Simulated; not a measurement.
# Ag2Sc2O4, PBE: a self-consistent calculation at fixed positions

Program: an electronic-structure code (development build), plane waves with its own PAW datasets. The cell is strained, with displaced atoms. It was generated, and needn't be a real material.

## Input

Lengths are in Å, energies in eV and positions fractional. Keys for the starting density, mixing and convergence are left out.

```yaml
crystal:
  lattice:
    - [1.637375, 2.828891, -0.005514]
    - [-1.682828, 2.855133, -0.061224]
    - [0.213436, -0.147622, 12.359301]
  atoms:
    - { symbol: Ag, position: [0.361399, 0.331562, 0.24013] }
    - { symbol: Ag, position: [0.687081, 0.623402, 0.743317] }
    - { symbol: Sc, position: [0.075195, 0.918812, 0.017063] }
    - { symbol: Sc, position: [0.030753, 0.965232, 0.496934] }
    - { symbol: O, position: [0.306079, 0.374156, 0.093999] }
    - { symbol: O, position: [0.677781, 0.715194, 0.593917] }
    - { symbol: O, position: [0.379446, 0.355592, 0.419834] }
    - { symbol: O, position: [0.68556, 0.724978, 0.905108] }
kpoints:
  mp_grid: { grid: [6, 6, 2], shift: [0.5, 0.5, 0.5] }
magnetization:
  spin_polarized: false
scf:
  occupations: { method: fermi_dirac }
  lower_state_search: "off"
hamiltonian:
  pseudopotentials: { kind: paw }
  xc: pbe
basis:
  ecutwfc: 420
```

## Result

- Free energy: -21728.4050 eV per cell, -2716.0506 eV per atom (its zero depends on the PAW datasets)
- Energy extrapolated to zero smearing: -21728.4043 eV per cell
- Valence electrons: 84
- k-points at the start of the run: 36
- Spin: not polarised

Electrons near each atom are the smooth valence density's integral over a sphere (radii in Å: Ag 1.40, Sc 1.40, O 0.95). The spheres may overlap, only waves up to 11 Å⁻¹ are summed, and the values aren't ionic charges.

| Atom | Electrons |
|---|---|
| Ag 1 | 18.39 |
| Ag 2 | 18.36 |
| Sc 3 | 9.97 |
| Sc 4 | 9.89 |
| O 5 | 5.86 |
| O 6 | 5.73 |
| O 7 | 5.70 |
| O 8 | 5.62 |

Long-wave Fourier components of the smooth valence density, as the integral over the cell of the density times exp(-iG·r), in electrons:

| h k l | d, Å | Re | Im |
|---|---|---|---|
| 0 0 1 | 12.351 | 0.01 | -0.75 |
| 0 0 2 | 6.176 | -6.13 | -5.50 |
| 0 0 3 | 4.117 | -2.73 | -3.09 |
| 0 0 4 | 3.088 | 25.8 | 4.05 |
| 0 1 0 | 2.885 | -10.9 | 4.24 |
| 1 0 0 | 2.847 | -9.48 | -1.19 |
| 1 1 0 | 2.841 | -6.05 | 3.77 |
| 0 1 -1 | 2.835 | 26.1 | 2.31 |
| 1 0 1 | 2.784 | -27.4 | -0.58 |
| 0 1 1 | 2.784 | -26.9 | -0.19 |
| 1 1 -1 | 2.783 | -30.5 | 4.73 |
| 1 0 -1 | 2.764 | 29.0 | -5.99 |
| 1 1 1 | 2.755 | 27.4 | -2.60 |
| 0 1 -2 | 2.656 | 21.0 | 4.74 |

This state isn't known to be the ground state.
